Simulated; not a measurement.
# K2Cd2Bi2F2, r2SCAN: a self-consistent calculation at fixed positions

Program: an electronic-structure code (development build), plane waves with its own PAW datasets. The cell is a known structure type with other elements put in, at an estimated volume. It was generated, and needn't be a real material.

## Input

Lengths are in Å, energies in eV and positions fractional. Keys for the starting density, mixing and convergence are left out.

```yaml
crystal:
  lattice:
    - [4.594276, 0.0, 0.0]
    - [0.0, 4.594276, 0.0]
    - [0.0, 0.0, 9.772067]
  atoms:
    - { symbol: K, position: [0.25, 0.25, 0.35865] }
    - { symbol: K, position: [0.75, 0.75, 0.64135] }
    - { symbol: Cd, position: [0.25, 0.75, 0.0] }
    - { symbol: Cd, position: [0.75, 0.25, 0.0] }
    - { symbol: Bi, position: [0.25, 0.25, 0.81486] }
    - { symbol: Bi, position: [0.75, 0.75, 0.18514] }
    - { symbol: F, position: [0.25, 0.75, 0.5] }
    - { symbol: F, position: [0.75, 0.25, 0.5] }
kpoints:
  mp_grid: { grid: [4, 4, 2], shift: [0.0, 0.0, 0.0] }
magnetization:
  spin_polarized: false
scf:
  occupations: { method: cold, width: 0.1078 }
  lower_state_search: "off"
hamiltonian:
  pseudopotentials: { kind: paw }
  xc: r2scan
basis:
  ecutwfc: 500
```

## Result

- Free energy: -46066.3295 eV per cell, -5758.2912 eV per atom (its zero depends on the PAW datasets)
- Energy extrapolated to zero smearing: -46066.3304 eV per cell
- Valence electrons: 102
- k-points at the start of the run: 12
- Spin: not polarised

Electrons near each atom are the smooth valence density's integral over a sphere (radii in Å: K 1.40, Cd 1.40, Bi 1.40, F 0.96). The spheres may overlap, only waves up to 11 Å⁻¹ are summed, and the values aren't ionic charges.

| Atom | Electrons |
|---|---|
| K 1 | 7.85 |
| K 2 | 7.85 |
| Cd 3 | 18.77 |
| Cd 4 | 18.77 |
| Bi 5 | 12.85 |
| Bi 6 | 12.85 |
| F 7 | 6.67 |
| F 8 | 6.67 |

Long-wave Fourier components of the smooth valence density, as its integral over the cell times exp(-iG·r), in electrons:

| h k l | d, Å | Re | Im |
|---|---|---|---|
| 0 0 1 | 9.772 | 24.7 | 0.00 |
| 0 0 2 | 4.886 | 28.8 | 0.00 |
| 0 1 1 | 4.158 | 9.19 | 0.00 |
| 0 1 -1 | 4.158 | -9.19 | 0.00 |
| 1 0 1 | 4.158 | 9.19 | 0.00 |
| 1 0 -1 | 4.158 | -9.19 | 0.00 |
| 0 1 2 | 3.347 | 23.7 | 0.00 |
| 0 1 -2 | 3.347 | -23.7 | 0.00 |
| 1 0 2 | 3.347 | 23.7 | 0.00 |
| 1 0 -2 | 3.347 | -23.7 | 0.00 |
| 0 0 3 | 3.257 | 10.1 | 0.00 |
| 1 1 0 | 3.249 | 12.1 | 0.00 |
| 1 -1 0 | 3.249 | -12.1 | 0.00 |
| 1 1 1 | 3.083 | 16.1 | 0.00 |

This state isn't known to be the ground state.
